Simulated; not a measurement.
# Ho2Ge4Co2, PBE: a self-consistent calculation at fixed positions

Program: an electronic-structure code (development build), plane waves with its own PAW datasets. The cell is a known structure type with other elements put in, then strained and with its atoms displaced. It was generated, and needn't be a real material.

## Input

Lengths are in Å, energies in eV and positions fractional. Keys for the starting density, mixing and convergence are left out.

```yaml
crystal:
  lattice:
    - [4.088267, -0.128142, -0.077396]
    - [2.305697, -8.639487, 0.005177]
    - [0.076648, 0.021287, -4.169835]
  atoms:
    - { symbol: Ho, position: [0.12179, 0.775283, 0.744801] }
    - { symbol: Ho, position: [0.891986, 0.218336, 0.240045] }
    - { symbol: Ge, position: [0.253763, 0.491679, 0.247213] }
    - { symbol: Ge, position: [0.761745, 0.506968, 0.756008] }
    - { symbol: Ge, position: [0.455425, 0.080847, 0.758327] }
    - { symbol: Ge, position: [0.521983, 0.922879, 0.238598] }
    - { symbol: Co, position: [0.678519, 0.638047, 0.261481] }
    - { symbol: Co, position: [0.301545, 0.368742, 0.7475] }
kpoints:
  mp_grid: { grid: [5, 2, 4], shift: [0.5, 0.5, 0.5] }
magnetization:
  spin_polarized: false
scf:
  occupations: { method: fermi_dirac }
  lower_state_search: "off"
hamiltonian:
  pseudopotentials: { kind: paw }
  xc: pbe
basis:
  ecutwfc: 420
```

## Result

- Free energy: -50070.4361 eV per cell, -6258.8045 eV per atom (its zero depends on the PAW datasets)
- Energy extrapolated to zero smearing: -50069.7061 eV per cell
- Valence electrons: 132
- k-points at the start of the run: 20
- Spin: not polarised

Electrons near each atom are the smooth valence density's integral over a sphere (radii in Å: Ho 1.40, Ge 1.40, Co 1.39). The spheres may overlap, only waves up to 11 Å⁻¹ are summed, and the values aren't ionic charges.

| Atom | Electrons |
|---|---|
| Ho 1 | 18.97 |
| Ho 2 | 18.97 |
| Ge 3 | 13.29 |
| Ge 4 | 13.35 |
| Ge 5 | 13.09 |
| Ge 6 | 13.11 |
| Co 7 | 16.98 |
| Co 8 | 17.09 |

Long-wave Fourier components of the smooth valence density, as its integral over the cell times exp(-iG·r), in electrons:

| h k l | d, Å | Re | Im |
|---|---|---|---|
| 0 1 0 | 8.563 | -17.8 | 0.22 |
| 0 2 0 | 4.281 | 0.77 | -1.19 |
| 0 0 1 | 4.167 | 1.25 | 0.07 |
| 1 1 0 | 4.026 | -10.5 | -2.31 |
| 1 0 0 | 3.915 | -7.86 | -3.27 |
| 0 1 -1 | 3.765 | 1.77 | -0.78 |
| 0 1 1 | 3.730 | 1.28 | -3.16 |
| 1 2 0 | 3.421 | -0.06 | -0.23 |
| 1 -1 0 | 3.226 | -4.76 | 1.75 |
| 0 2 -1 | 3.004 | 17.4 | 0.06 |
| 0 2 1 | 2.969 | -15.4 | 0.68 |
| 1 1 1 | 2.947 | -25.8 | -2.20 |
| 1 0 1 | 2.910 | 25.1 | 2.24 |
| 0 3 0 | 2.854 | -10.1 | -2.42 |

This state isn't known to be the ground state.
